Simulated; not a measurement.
# Yb2As2, a composed functional: a self-consistent calculation at fixed positions

Program: an electronic-structure code (development build), plane waves with its own PAW datasets. The cell is a known structure type with other elements put in, at an estimated volume. It was generated, and needn't be a real material.

## Input

Lengths are in Å, energies in eV and positions fractional. Keys for the starting density, mixing and convergence are left out.

```yaml
crystal:
  lattice:
    - [2.862424, 5.724848, 2.862424]
    - [2.862424, 0.0, 2.862424]
    - [-2.862424, 0.0, 2.862424]
  atoms:
    - { symbol: Yb, position: [0.0, 0.0, 0.0], spin: 1.0 }
    - { symbol: Yb, position: [0.5, 0.0, 0.5], spin: 1.0 }
    - { symbol: As, position: [0.0, 0.5, 0.5] }
    - { symbol: As, position: [0.5, 0.5, 0.0] }
kpoints:
  mp_grid: { grid: [3, 5, 5], shift: [0.5, 0.0, 0.0] }
magnetization:
  spin_polarized: true
scf:
  occupations: { method: fermi_dirac }
hamiltonian:
  pseudopotentials: { kind: paw }
  xc:
    exchange: { pbe: { weight: 1.0, kappa: 1.079, mu: 0.2234 } }
    correlation: lda
basis:
  ecutwfc: 420
```

## Result

- Free energy: -37577.0595 eV per cell, -9394.2649 eV per atom (its zero depends on the PAW datasets)
- Energy extrapolated to zero smearing: -37576.9278 eV per cell
- Valence electrons: 78
- k-points at the start of the run: 24
- Spin: collinear, with every site's spin moment under 0.01 μB

Electrons near each atom are the smooth valence density's integral over a sphere (radii in Å: Yb 1.40, As 1.40). The spheres may overlap, only waves up to 11 Å⁻¹ are summed, and the values aren't ionic charges.

| Atom | Electrons |
|---|---|
| Yb 1 | 22.06 |
| Yb 2 | 22.06 |
| As 3 | 14.30 |
| As 4 | 14.30 |

Long-wave Fourier components of the smooth valence density, as its integral over the cell times exp(-iG·r), in electrons:

| h k l | d, Å | Re | Im |
|---|---|---|---|
| 0 1 0 | 3.305 | 13.0 | 0.00 |
| 1 0 1 | 3.305 | 13.0 | 0.00 |
| 1 0 -1 | 3.305 | 13.0 | 0.00 |
| 2 1 0 | 3.305 | 13.0 | 0.00 |
| 1 1 1 | 2.862 | 51.6 | 0.00 |
| 1 1 -1 | 2.862 | 51.6 | 0.00 |
| 2 0 0 | 2.862 | 51.6 | 0.00 |
| 1 -1 -1 | 2.024 | 38.5 | 0.00 |
| 0 0 2 | 2.024 | 38.5 | 0.00 |
| 1 -1 1 | 2.024 | 38.5 | 0.00 |
| 3 1 1 | 2.024 | 38.5 | 0.00 |
| 2 2 0 | 2.024 | 38.5 | 0.00 |
| 3 1 -1 | 2.024 | 38.5 | 0.00 |
| 1 2 1 | 1.726 | 7.86 | 0.00 |

This state isn't known to be the ground state.
